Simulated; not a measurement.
# ZrSi2S2, r2SCAN: a self-consistent calculation at fixed positions

Program: an electronic-structure code (development build), plane waves with its own PAW datasets. The cell is a known structure type with other elements put in, then strained and with its atoms displaced. It was generated, and needn't be a real material.

## Input

Lengths are in Å, energies in eV and positions fractional. Keys for the starting density, mixing and convergence are left out.

```yaml
crystal:
  lattice:
    - [-0.055671, 4.07285, 0.115343]
    - [4.256514, -0.055671, 0.143123]
    - [1.915697, 1.85972, -5.278637]
  atoms:
    - { symbol: Zr, position: [0.958965, 0.985976, 0.020355] }
    - { symbol: Si, position: [0.360984, 0.415067, 0.264543] }
    - { symbol: Si, position: [0.59559, 0.668484, 0.74648] }
    - { symbol: S, position: [0.754953, 0.223521, 0.51041] }
    - { symbol: S, position: [0.268498, 0.764724, 0.498507] }
kpoints:
  mp_grid: { grid: [5, 5, 4], shift: [0.0, 0.0, 0.0] }
magnetization:
  spin_polarized: false
scf:
  occupations: { method: fermi_dirac }
  lower_state_search: "off"
hamiltonian:
  pseudopotentials: { kind: paw }
  xc: r2scan
basis:
  ecutwfc: 500
```

## Result

- Free energy: -7282.5088 eV per cell, -1456.5018 eV per atom (its zero depends on the PAW datasets)
- Energy extrapolated to zero smearing: -7282.4569 eV per cell
- Valence electrons: 32
- k-points at the start of the run: 51
- Spin: not polarised

Electrons near each atom are the smooth valence density's integral over a sphere (radii in Å: Zr 1.40, Si 1.40, S 1.32). The spheres may overlap, only waves up to 11 Å⁻¹ are summed, and the values aren't ionic charges.

| Atom | Electrons |
|---|---|
| Zr 1 | 9.67 |
| Si 2 | 3.31 |
| Si 3 | 3.38 |
| S 4 | 5.47 |
| S 5 | 5.55 |

Long-wave Fourier components of the smooth valence density, as its integral over the cell times exp(-iG·r), in electrons:

| h k l | d, Å | Re | Im |
|---|---|---|---|
| 0 0 1 | 5.392 | -0.36 | -0.91 |
| 0 1 0 | 4.048 | 5.95 | 1.47 |
| 1 0 0 | 3.879 | 4.15 | 1.58 |
| 0 1 1 | 3.862 | 4.35 | 0.46 |
| 1 0 1 | 3.735 | 4.97 | 0.72 |
| 1 -1 0 | 2.982 | 2.30 | 2.34 |
| 1 1 1 | 2.895 | 2.21 | 1.22 |
| 0 1 -1 | 2.842 | 5.79 | 0.91 |
| 1 0 -1 | 2.773 | 6.34 | 2.15 |
| 0 0 2 | 2.696 | 8.05 | -1.49 |
| 0 1 2 | 2.655 | 6.06 | -1.10 |
| 1 1 0 | 2.649 | 8.73 | 1.53 |
| 1 0 2 | 2.620 | 6.00 | 0.00 |
| 1 -1 1 | 2.617 | 8.70 | -0.47 |

This state isn't known to be the ground state.
